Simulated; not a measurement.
# KTiB2O6, r2SCAN: a self-consistent calculation at fixed positions

Program: an electronic-structure code (development build), plane waves with its own PAW datasets. The cell is a known structure type with other elements put in, at an estimated volume. It was generated, and needn't be a real material.

## Input

Lengths are in Å, energies in eV and positions fractional. Keys for the starting density, mixing and convergence are left out.

```yaml
crystal:
  lattice:
    - [2.48845, 4.310121, 0.0]
    - [-2.48845, 4.310121, 0.0]
    - [-2.48845, 1.436704, 5.41404]
  atoms:
    - { symbol: K, position: [0.0, 0.0, 0.0] }
    - { symbol: Ti, position: [0.5, 0.0, 0.5] }
    - { symbol: B, position: [0.7658, 0.4684, 0.2974] }
    - { symbol: B, position: [0.2342, 0.5316, 0.7026] }
    - { symbol: O, position: [0.0767, 0.2869, 0.2905] }
    - { symbol: O, position: [0.6364, 0.7862, 0.2905] }
    - { symbol: O, position: [0.5774, 0.3459, 0.2905] }
    - { symbol: O, position: [0.9233, 0.7131, 0.7095] }
    - { symbol: O, position: [0.3636, 0.2138, 0.7095] }
    - { symbol: O, position: [0.4226, 0.6541, 0.7095] }
kpoints:
  mp_grid: { grid: [4, 5, 4], shift: [0.5, 0.5, 0.0] }
magnetization:
  spin_polarized: false
scf:
  occupations: { method: fermi_dirac }
  lower_state_search: "off"
hamiltonian:
  pseudopotentials: { kind: paw }
  xc: r2scan
basis:
  ecutwfc: 500
```

## Result

- Free energy: -7781.1847 eV per cell, -778.1185 eV per atom (its zero depends on the PAW datasets)
- Energy extrapolated to zero smearing: -7781.1211 eV per cell
- Valence electrons: 63
- k-points at the start of the run: 40
- Spin: not polarised

Electrons near each atom are the smooth valence density's integral over a sphere (radii in Å: K 1.40, Ti 1.40, B 1.15, O 0.95). The spheres may overlap, only waves up to 11 Å⁻¹ are summed, and the values aren't ionic charges.

| Atom | Electrons |
|---|---|
| K 1 | 7.84 |
| Ti 2 | 12.29 |
| B 3 | 5.52 |
| B 4 | 5.52 |
| O 5 | 5.90 |
| O 6 | 5.90 |
| O 7 | 5.90 |
| O 8 | 5.90 |
| O 9 | 5.90 |
| O 10 | 5.90 |

Long-wave Fourier components of the smooth valence density, as its integral over the cell times exp(-iG·r), in electrons:

| h k l | d, Å | Re | Im |
|---|---|---|---|
| 0 0 1 | 5.414 | -12.2 | 0.00 |
| 1 1 0 | 4.166 | -8.85 | 0.00 |
| 0 1 1 | 4.166 | -8.85 | 0.00 |
| 1 0 0 | 4.166 | -8.85 | 0.00 |
| 1 1 1 | 3.807 | 5.50 | 0.00 |
| 0 1 0 | 3.807 | 5.50 | 0.00 |
| 1 0 -1 | 3.807 | 5.50 | 0.00 |
| 0 1 2 | 2.955 | 22.1 | 0.00 |
| 1 0 1 | 2.955 | 22.1 | 0.00 |
| 1 1 -1 | 2.955 | 22.1 | 0.00 |
| 0 0 2 | 2.707 | -12.5 | 0.00 |
| 0 1 -1 | 2.594 | 6.61 | 0.00 |
| 1 1 2 | 2.594 | 6.61 | 0.00 |
| 1 0 -2 | 2.594 | 6.61 | 0.00 |

This state isn't known to be the ground state.
